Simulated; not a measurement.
# LuB2Co3, r2SCAN: a self-consistent calculation at fixed positions

Program: an electronic-structure code (development build), plane waves with its own PAW datasets. The cell is strained, with displaced atoms. It was generated, and needn't be a real material.

## Input

Lengths are in Å, energies in eV and positions fractional. Keys for the starting density, mixing and convergence are left out.

```yaml
crystal:
  lattice:
    - [5.057037, 0.034181, -0.079796]
    - [-2.498916, 4.238939, -0.033974]
    - [-0.048837, -0.052206, 2.918124]
  atoms:
    - { symbol: Lu, position: [0.999902, 0.016658, 0.953296] }
    - { symbol: B, position: [0.338424, 0.665714, 0.960402] }
    - { symbol: B, position: [0.68654, 0.353386, 0.039786] }
    - { symbol: Co, position: [0.541204, 0.038138, 0.509678] }
    - { symbol: Co, position: [0.470621, 0.466211, 0.484563] }
    - { symbol: Co, position: [0.023505, 0.508404, 0.506355] }
kpoints:
  mp_grid: { grid: [4, 4, 6], shift: [0.5, 0.5, 0.5] }
magnetization:
  spin_polarized: false
scf:
  occupations: { method: cold, width: 0.2096 }
  lower_state_search: "off"
hamiltonian:
  pseudopotentials: { kind: paw }
  xc: r2scan
basis:
  ecutwfc: 500
```

## Result

- Free energy: -30453.0952 eV per cell, -5075.5159 eV per atom (its zero depends on the PAW datasets)
- Energy extrapolated to zero smearing: -30453.0996 eV per cell
- Valence electrons: 82
- k-points at the start of the run: 48
- Spin: not polarised

Electrons near each atom are the smooth valence density's integral over a sphere (radii in Å: Lu 1.40, B 1.15, Co 1.39). The spheres may overlap, only waves up to 11 Å⁻¹ are summed, and the values aren't ionic charges.

| Atom | Electrons |
|---|---|
| Lu 1 | 23.13 |
| B 2 | 3.19 |
| B 3 | 3.26 |
| Co 4 | 17.52 |
| Co 5 | 17.56 |
| Co 6 | 17.62 |

Long-wave Fourier components of the smooth valence density, as its integral over the cell times exp(-iG·r), in electrons:

| h k l | d, Å | Re | Im |
|---|---|---|---|
| 1 0 0 | 4.370 | 4.54 | -0.94 |
| 1 -1 0 | 4.321 | 3.78 | 3.46 |
| 0 1 0 | 4.254 | 3.35 | -7.78 |
| 0 0 1 | 2.916 | -18.5 | 4.96 |
| 2 -1 0 | 2.527 | 5.75 | -0.73 |
| 1 1 0 | 2.487 | 6.33 | 10.2 |
| 1 0 -1 | 2.478 | 24.3 | -4.30 |
| 1 -2 0 | 2.460 | 5.85 | 2.93 |
| 0 1 -1 | 2.445 | 24.5 | -2.62 |
| 1 -1 -1 | 2.428 | 25.4 | -1.55 |
| 1 -1 1 | 2.406 | 23.3 | 2.59 |
| 1 0 1 | 2.376 | 23.9 | 5.96 |
| 0 1 1 | 2.367 | 23.9 | 8.41 |
| 2 0 0 | 2.185 | 41.1 | -4.30 |

This state isn't known to be the ground state.
